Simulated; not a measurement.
# GdBi2O4C, PBE: a self-consistent calculation at fixed positions

Program: an electronic-structure code (development build), plane waves with its own PAW datasets. The cell is a known structure type with other elements put in, then strained and with its atoms displaced. It was generated, and needn't be a real material.

## Input

Lengths are in Å, energies in eV and positions fractional. Keys for the starting density, mixing and convergence are left out.

```yaml
crystal:
  lattice:
    - [3.731808, 0.07948, 0.138651]
    - [0.07948, 3.613224, -0.128427]
    - [0.338283, -0.313339, 9.022741]
  atoms:
    - { symbol: Gd, position: [0.949285, 0.981752, 0.013351] }
    - { symbol: Bi, position: [0.506131, 0.490503, 0.74104] }
    - { symbol: Bi, position: [0.494955, 0.509368, 0.254166] }
    - { symbol: O, position: [0.493599, 0.984749, 0.871129] }
    - { symbol: O, position: [0.005639, 0.511346, 0.855812] }
    - { symbol: O, position: [0.485114, 0.995245, 0.143697] }
    - { symbol: O, position: [0.962511, 0.50721, 0.129114] }
    - { symbol: C, position: [0.03365, 6.5e-05, 0.506093] }
kpoints:
  mp_grid: { grid: [5, 5, 2], shift: [0.5, 0.5, 0.0] }
magnetization:
  spin_polarized: false
scf:
  occupations: { method: fermi_dirac }
  lower_state_search: "off"
hamiltonian:
  pseudopotentials: { kind: paw }
  xc: pbe
basis:
  ecutwfc: 420
```

## Result

- Free energy: -36632.2873 eV per cell, -4579.0359 eV per atom (its zero depends on the PAW datasets)
- Energy extrapolated to zero smearing: -36631.9360 eV per cell
- Valence electrons: 76
- k-points at the start of the run: 26
- Spin: not polarised

Electrons near each atom are the smooth valence density's integral over a sphere (radii in Å: Gd 1.40, Bi 1.40, O 0.95, C 1.06). The spheres may overlap, only waves up to 11 Å⁻¹ are summed, and the values aren't ionic charges.

| Atom | Electrons |
|---|---|
| Gd 1 | 16.61 |
| Bi 2 | 12.95 |
| Bi 3 | 13.10 |
| O 4 | 5.80 |
| O 5 | 5.81 |
| O 6 | 5.91 |
| O 7 | 5.90 |
| C 8 | 3.02 |

Long-wave Fourier components of the smooth valence density, as its integral over the cell times exp(-iG·r), in electrons:

| h k l | d, Å | Re | Im |
|---|---|---|---|
| 0 0 1 | 8.986 | 26.9 | -1.22 |
| 0 0 2 | 4.493 | -7.80 | -3.13 |
| 1 0 0 | 3.721 | -4.55 | 3.68 |
| 0 1 0 | 3.604 | -3.69 | 2.57 |
| 1 0 1 | 3.535 | 9.93 | 4.41 |
| 0 1 -1 | 3.432 | 9.06 | 3.60 |
| 1 0 -1 | 3.348 | 8.81 | 4.51 |
| 0 1 1 | 3.264 | 10.4 | 0.65 |
| 0 0 3 | 2.995 | -4.92 | -2.32 |
| 1 0 2 | 2.981 | 29.0 | 1.37 |
| 0 1 -2 | 2.917 | 27.7 | 2.22 |
| 1 0 -2 | 2.763 | 23.9 | 4.07 |
| 0 1 2 | 2.716 | 25.1 | -0.14 |
| 1 1 0 | 2.652 | 7.55 | 2.11 |

This state isn't known to be the ground state.
